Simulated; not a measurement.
# Li2GeZn, r2SCAN: a self-consistent calculation at fixed positions

Program: an electronic-structure code (development build), plane waves with its own PAW datasets. The cell is a known structure type with other elements put in, at an estimated volume. It was generated, and needn't be a real material.

## Input

Lengths are in Å, energies in eV and positions fractional. Keys for the starting density, mixing and convergence are left out.

```yaml
crystal:
  lattice:
    - [0.0, 3.218463, 3.218463]
    - [3.218463, 0.0, 3.218463]
    - [3.218463, 3.218463, 0.0]
  atoms:
    - { symbol: Li, position: [0.25, 0.25, 0.25] }
    - { symbol: Li, position: [0.75, 0.75, 0.75] }
    - { symbol: Ge, position: [0.0, 0.0, 0.0] }
    - { symbol: Zn, position: [0.5, 0.5, 0.5] }
kpoints:
  mp_grid: { grid: [5, 5, 5], shift: [0.0, 0.0, 0.0] }
magnetization:
  spin_polarized: false
scf:
  occupations: { method: fermi_dirac }
  lower_state_search: "off"
hamiltonian:
  pseudopotentials: { kind: paw }
  xc: r2scan
basis:
  ecutwfc: 500
```

## Result

- Free energy: -8039.5299 eV per cell, -2009.8825 eV per atom (its zero depends on the PAW datasets)
- Energy extrapolated to zero smearing: -8039.4947 eV per cell
- Valence electrons: 32
- k-points at the start of the run: 10
- Spin: not polarised

Electrons near each atom are the smooth valence density's integral over a sphere (radii in Å: Li 1.40, Ge 1.40, Zn 1.40). The spheres may overlap, only waves up to 11 Å⁻¹ are summed, and the values aren't ionic charges.

| Atom | Electrons |
|---|---|
| Li 1 | 2.73 |
| Li 2 | 2.73 |
| Ge 3 | 12.71 |
| Zn 4 | 11.00 |

Long-wave Fourier components of the smooth valence density, as the integral over the cell of the density times exp(-iG·r), in electrons:

| h k l | d, Å | Re | Im |
|---|---|---|---|
| 0 0 1 | 3.716 | 1.46 | 0.00 |
| 0 1 0 | 3.716 | 1.46 | 0.00 |
| 1 0 0 | 3.716 | 1.46 | 0.00 |
| 1 1 1 | 3.716 | 1.46 | 0.00 |
| 0 1 1 | 3.219 | 15.0 | 0.00 |
| 1 0 1 | 3.219 | 15.0 | 0.00 |
| 1 1 0 | 3.219 | 15.0 | 0.00 |
| 0 1 -1 | 2.276 | 18.2 | 0.00 |
| 1 0 -1 | 2.276 | 18.2 | 0.00 |
| 1 1 2 | 2.276 | 18.2 | 0.00 |
| 1 2 1 | 2.276 | 18.2 | 0.00 |
| 1 -1 0 | 2.276 | 18.2 | 0.00 |
| 2 1 1 | 2.276 | 18.2 | 0.00 |
| 0 1 2 | 1.941 | 0.83 | 0.00 |

This state isn't known to be the ground state.
